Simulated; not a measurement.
# N2Cu2I2, a composed functional: a self-consistent calculation at fixed positions

Program: an electronic-structure code (development build), plane waves with its own PAW datasets. The cell is a known structure type with other elements put in, at an estimated volume. It was generated, and needn't be a real material.

## Input

Lengths are in Å, energies in eV and positions fractional. Keys for the starting density, mixing and convergence are left out.

```yaml
crystal:
  lattice:
    - [3.956708, 0.0, 0.0]
    - [0.0, 3.52901, 0.0]
    - [0.0, 0.0, 8.990693]
  atoms:
    - { symbol: "N", position: [0.0, 0.0, 0.97] }
    - { symbol: "N", position: [0.5, 0.5, 0.03] }
    - { symbol: Cu, position: [0.0, 0.5, 0.08], spin: 1.0 }
    - { symbol: Cu, position: [0.5, 0.0, 0.92], spin: -1.0 }
    - { symbol: I, position: [0.0, 0.0, 0.315] }
    - { symbol: I, position: [0.5, 0.5, 0.685] }
kpoints:
  mp_grid: { grid: [5, 5, 2], shift: [0, 0, 0] }
magnetization:
  spin_polarized: true
scf:
  occupations: { method: fermi_dirac }
hamiltonian:
  pseudopotentials: { kind: paw }
  xc:
    exchange: pbe
    correlation: pbe
    exx: { coeff: 0.483, omega: 0.236 }
basis:
  ecutwfc: 420
```

## Result

- Free energy: -29051.1886 eV per cell, -4841.8648 eV per atom (its zero depends on the PAW datasets)
- Energy extrapolated to zero smearing: -29051.1804 eV per cell
- Valence electrons: 82
- k-points at the start of the run: 18
- Spin: collinear
- Total spin moment of the cell: about 1.2 μB

Electrons near each atom are the smooth valence density's integral over a sphere (radii in Å: N 1.02, Cu 1.40, I 1.40). The spheres may overlap, only waves up to 11 Å⁻¹ are summed, and the values aren't ionic charges. The spin moments are the program's own, from other spheres that don't overlap.

| Atom | Electrons | Spin moment, μB |
|---|---|---|
| N 1 | 4.65 | 0.96 |
| N 2 | 4.65 | 0.96 |
| Cu 3 | 18.81 | -0.69 |
| Cu 4 | 18.81 | -0.69 |
| I 5 | 15.03 | 0.11 |
| I 6 | 15.03 | 0.11 |

Long-wave Fourier components of the smooth valence density, as its integral over the cell times exp(-iG·r), in electrons:

| h k l | d, Å | Re | Im |
|---|---|---|---|
| 0 0 1 | 8.991 | 28.8 | 0.00 |
| 0 0 2 | 4.495 | 7.43 | 0.00 |
| 1 0 1 | 3.622 | 0.00 | -34.8 |
| 1 0 -1 | 3.622 | 0.00 | 34.8 |
| 0 1 1 | 3.285 | 0.00 | -4.33 |
| 0 1 -1 | 3.285 | 0.00 | 4.33 |
| 0 0 3 | 2.997 | 26.5 | 0.00 |
| 1 0 2 | 2.970 | 0.00 | -7.37 |
| 1 0 -2 | 2.970 | 0.00 | 7.37 |
| 0 1 2 | 2.776 | 0.00 | 39.5 |
| 0 1 -2 | 2.776 | 0.00 | -39.5 |
| 1 1 0 | 2.634 | -3.42 | 0.00 |
| 1 -1 0 | 2.634 | -3.42 | 0.00 |
| 1 1 1 | 2.527 | -24.5 | 0.00 |

This state isn't known to be the ground state.
